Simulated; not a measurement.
# Ba2Mn2H2F2, PBE with spin-orbit coupling: a self-consistent calculation at fixed positions

Program: an electronic-structure code (development build), plane waves with its own PAW datasets. The cell is a known structure type with other elements put in, then strained and with its atoms displaced. It was generated, and needn't be a real material.

## Input

Lengths are in Å, energies in eV and positions fractional. Keys for the starting density, mixing and convergence are left out.

```yaml
crystal:
  lattice:
    - [3.977915, 0.044986, -0.045031]
    - [0.044986, 3.912662, -0.036109]
    - [-0.102403, -0.082115, 8.719529]
  atoms:
    - { symbol: Ba, position: [0.238618, 0.213841, 0.332975] }
    - { symbol: Ba, position: [0.725431, 0.734957, 0.68349] }
    - { symbol: Mn, position: [0.243472, 0.783795, 0.000682], spin: 4.5, spin_axis: [-0.01174, -0.00942, 0.99989] }
    - { symbol: Mn, position: [0.74434, 0.276816, 0.005268], spin: -4.5, spin_axis: [-0.01174, -0.00942, 0.99989] }
    - { symbol: H, position: [0.775862, 0.753287, 0.138242] }
    - { symbol: H, position: [0.213754, 0.259619, 0.853983] }
    - { symbol: F, position: [0.238944, 0.753739, 0.511373] }
    - { symbol: F, position: [0.766344, 0.28526, 0.485116] }
kpoints:
  mp_grid: { grid: [5, 5, 2], shift: [0.5, 0.0, 0.0] }
magnetization:
  noncollinear: true
  spin_orbit: true
scf:
  occupations: { method: fermi_dirac }
hamiltonian:
  pseudopotentials: { kind: paw_fr }
  xc: pbe
basis:
  ecutwfc: 420
```

## Result

- Free energy: -21357.6224 eV per cell, -2669.7028 eV per atom (its zero depends on the PAW datasets)
- Energy extrapolated to zero smearing: -21357.5271 eV per cell
- Valence electrons: 66
- k-points at the start of the run: 50
- Spin: spinor wavefunctions
- Total spin moment of the cell: about (0.0, 0.1, 0.0) μB

Electrons near each atom are the smooth valence density's integral over a sphere (radii in Å: Ba 1.40, Mn 1.40, H 0.66, F 0.96). The spheres may overlap, only waves up to 11 Å⁻¹ are summed, and the values aren't ionic charges. The spin moments are the program's own, under a smooth weight round each atom that overlaps its neighbours', so an atom can show some of a neighbour's spin and they needn't add up to the total.

| Atom | Electrons | Spin moment (x, y, z), μB |
|---|---|---|
| Ba 1 | 7.50 | 0.00, 0.00, 0.00 |
| Ba 2 | 7.46 | 0.00, 0.00, 0.00 |
| Mn 3 | 14.09 | 0.07, -0.10, 3.01 |
| Mn 4 | 14.08 | -0.06, 0.17, -3.03 |
| H 5 | 0.55 | 0.00, 0.00, -0.01 |
| H 6 | 0.55 | 0.00, 0.00, 0.00 |
| F 7 | 6.76 | 0.00, 0.00, 0.00 |
| F 8 | 6.77 | 0.00, 0.00, 0.00 |

Long-wave Fourier components of the smooth valence density, as its integral over the cell times exp(-iG·r), in electrons:

| h k l | d, Å | Re | Im |
|---|---|---|---|
| 0 0 1 | 8.717 | 8.47 | -0.25 |
| 0 0 2 | 4.358 | 30.1 | 0.04 |
| 1 0 0 | 3.976 | 1.02 | -0.08 |
| 0 1 0 | 3.911 | -0.05 | 0.13 |
| 1 0 -1 | 3.649 | 5.17 | 1.43 |
| 0 1 -1 | 3.593 | 9.52 | 1.29 |
| 1 0 1 | 3.587 | -6.33 | -0.40 |
| 0 1 1 | 3.545 | -6.75 | -0.95 |
| 1 0 -2 | 2.971 | -4.37 | -1.24 |
| 0 1 -2 | 2.938 | -8.55 | -1.09 |
| 0 0 3 | 2.906 | 14.7 | -2.57 |
| 1 0 2 | 2.905 | 6.39 | 0.14 |
| 0 1 2 | 2.885 | 6.84 | 0.29 |
| 1 1 0 | 2.820 | 23.0 | -6.14 |

This state isn't known to be the ground state.
